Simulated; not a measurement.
# K2H2F4W, PBE: a self-consistent calculation at fixed positions

Program: an electronic-structure code (development build), plane waves with its own PAW datasets. The cell is a crystal's, with a point defect. It was generated, and needn't be a real material.

## Input

Lengths are in Å, energies in eV and positions fractional. Keys for the starting density, mixing and convergence are left out.

```yaml
crystal:
  lattice:
    - [-3.054023, 3.049908, 3.608268]
    - [3.087829, -3.042089, 3.629905]
    - [2.99339, 2.981456, -3.601758]
  atoms:
    - { symbol: K, position: [0.000204, 0.998433, 0.000347] }
    - { symbol: K, position: [0.499134, 0.499334, 0.998555] }
    - { symbol: H, position: [0.496496, 0.998331, 0.498144] }
    - { symbol: H, position: [0.001457, 0.502806, 0.501121] }
    - { symbol: F, position: [0.6431, 0.144764, 0.783735] }
    - { symbol: F, position: [0.13849, 0.361148, 0.501247] }
    - { symbol: F, position: [0.362326, 0.858356, 0.217446] }
    - { symbol: F, position: [0.854365, 0.632704, 0.498472] }
    - { symbol: W, position: [0.285186, 0.7538, 0.564229] }
kpoints:
  mp_grid: { grid: [4, 4, 4], shift: [0.0, 0.0, 0.5] }
magnetization:
  spin_polarized: false
scf:
  occupations: { method: fermi_dirac }
  lower_state_search: "off"
hamiltonian:
  pseudopotentials: { kind: paw }
  xc: pbe
basis:
  ecutwfc: 420
```

## Result

- Free energy: -16718.8751 eV per cell, -1857.6528 eV per atom (its zero depends on the PAW datasets)
- Energy extrapolated to zero smearing: -16718.7293 eV per cell
- Valence electrons: 62
- k-points at the start of the run: 32
- Spin: not polarised

Electrons near each atom are the smooth valence density's integral over a sphere (radii in Å: K 1.40, H 0.66, F 0.96, W 1.40). The spheres may overlap, only waves up to 11 Å⁻¹ are summed, and the values aren't ionic charges.

| Atom | Electrons |
|---|---|
| K 1 | 8.03 |
| K 2 | 8.05 |
| H 3 | 0.82 |
| H 4 | 0.86 |
| F 5 | 6.77 |
| F 6 | 6.80 |
| F 7 | 6.75 |
| F 8 | 6.76 |
| W 9 | 12.56 |

Long-wave Fourier components of the smooth valence density, as its integral over the cell times exp(-iG·r), in electrons:

| h k l | d, Å | Re | Im |
|---|---|---|---|
| 0 1 0 | 4.677 | -0.20 | 10.5 |
| 1 0 0 | 4.638 | -2.45 | -10.1 |
| 1 0 -1 | 4.634 | -2.05 | 10.0 |
| 0 1 -1 | 4.628 | 4.09 | -9.45 |
| 1 -1 0 | 4.325 | -8.31 | 1.95 |
| 0 0 1 | 4.239 | -7.15 | 3.82 |
| 1 1 -1 | 3.619 | 27.5 | -1.20 |
| 1 -1 -1 | 3.040 | 14.2 | 1.42 |
| 1 -1 1 | 3.015 | 13.2 | -4.06 |
| 0 2 -1 | 2.782 | 6.07 | 2.85 |
| 2 0 -1 | 2.769 | 7.00 | 0.24 |
| 1 1 0 | 2.764 | 6.99 | -2.15 |
| 1 1 -2 | 2.741 | 5.82 | 3.07 |
| 1 -2 0 | 2.566 | -13.5 | 5.96 |

This state isn't known to be the ground state.
